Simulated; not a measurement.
# BaTiO3, a composed functional: a self-consistent calculation at fixed positions

Program: an electronic-structure code (development build), plane waves with its own PAW datasets. The cell matches entry 9015236 of the Crystallography Open Database, at 1.050 times its volume per atom.

## Input

Lengths are in Å, energies in eV and positions fractional. Keys for the starting density, mixing and convergence are left out.

```yaml
crystal:
  lattice:
    - [4.06920567, 0.0, 0.0]
    - [0.01114907, 4.06918535, 0.0]
    - [0.01114907, 0.01111858, 4.06917518]
  atoms:
    - { symbol: Ba, position: [0.0, 0.0, 0.0], spin: 0.0 }
    - { symbol: Ti, position: [0.4853, 0.4853, 0.4853], spin: 1.0 }
    - { symbol: O, position: [0.5088, 0.5088, 0.0185], spin: 0.0 }
    - { symbol: O, position: [0.0185, 0.5088, 0.5088], spin: 0.0 }
    - { symbol: O, position: [0.5088, 0.0185, 0.5088], spin: 0.0 }
kpoints:
  mp_grid: { grid: [3, 3, 3], shift: [0, 0, 0] }
magnetization:
  spin_polarized: true
scf:
  occupations: { method: fermi_dirac }
hamiltonian:
  pseudopotentials: { kind: paw }
  xc:
    exchange: pbe
    correlation: pbe
    exx: { coeff: 0.303, omega: 0.245 }
basis:
  ecutwfc: 420
```

## Result

The hybrid ran on the mesh above. Its free energy and density were then corrected to a 5×5×5 mesh, by adding the change that a PBE run showed between the two meshes.

- Free energy: -10164.2521 eV per cell, -2032.8504 eV per atom (its zero depends on the PAW datasets)
- Valence electrons: 40
- k-points at the start of the run: 6
- Spin: collinear, with every site's spin moment under 0.01 μB

Electrons near each atom are the smooth valence density's integral over a sphere (radii in Å: Ba 1.40, Ti 1.40, O 0.95). The spheres may overlap, only waves up to 11 Å⁻¹ are summed, and the values aren't ionic charges.

| Atom | Electrons |
|---|---|
| Ba 1 | 7.39 |
| Ti 2 | 11.57 |
| O 3 | 5.74 |
| O 4 | 5.74 |
| O 5 | 5.74 |

Long-wave Fourier components of the smooth valence density, as its integral over the cell times exp(-iG·r), in electrons:

| h k l | d, Å | Re | Im |
|---|---|---|---|
| 1 0 0 | 4.069 | -8.48 | -0.85 |
| 0 0 1 | 4.069 | -8.48 | -0.85 |
| 0 1 0 | 4.069 | -8.48 | -0.85 |
| 0 1 1 | 2.881 | 5.55 | 2.34 |
| 1 0 1 | 2.881 | 5.55 | 2.34 |
| 1 1 0 | 2.881 | 5.55 | 2.34 |
| 0 1 -1 | 2.873 | 5.55 | 0.00 |
| 1 0 -1 | 2.873 | 5.55 | 0.00 |
| 1 -1 0 | 2.873 | 5.55 | 0.00 |
| 1 1 1 | 2.356 | 7.31 | -4.15 |
| 1 -1 1 | 2.347 | 7.32 | -1.39 |
| 1 1 -1 | 2.347 | 7.32 | -1.39 |
| 1 -1 -1 | 2.347 | 7.32 | 1.39 |
| 2 0 0 | 2.035 | 15.0 | -0.55 |

This state isn't known to be the ground state.
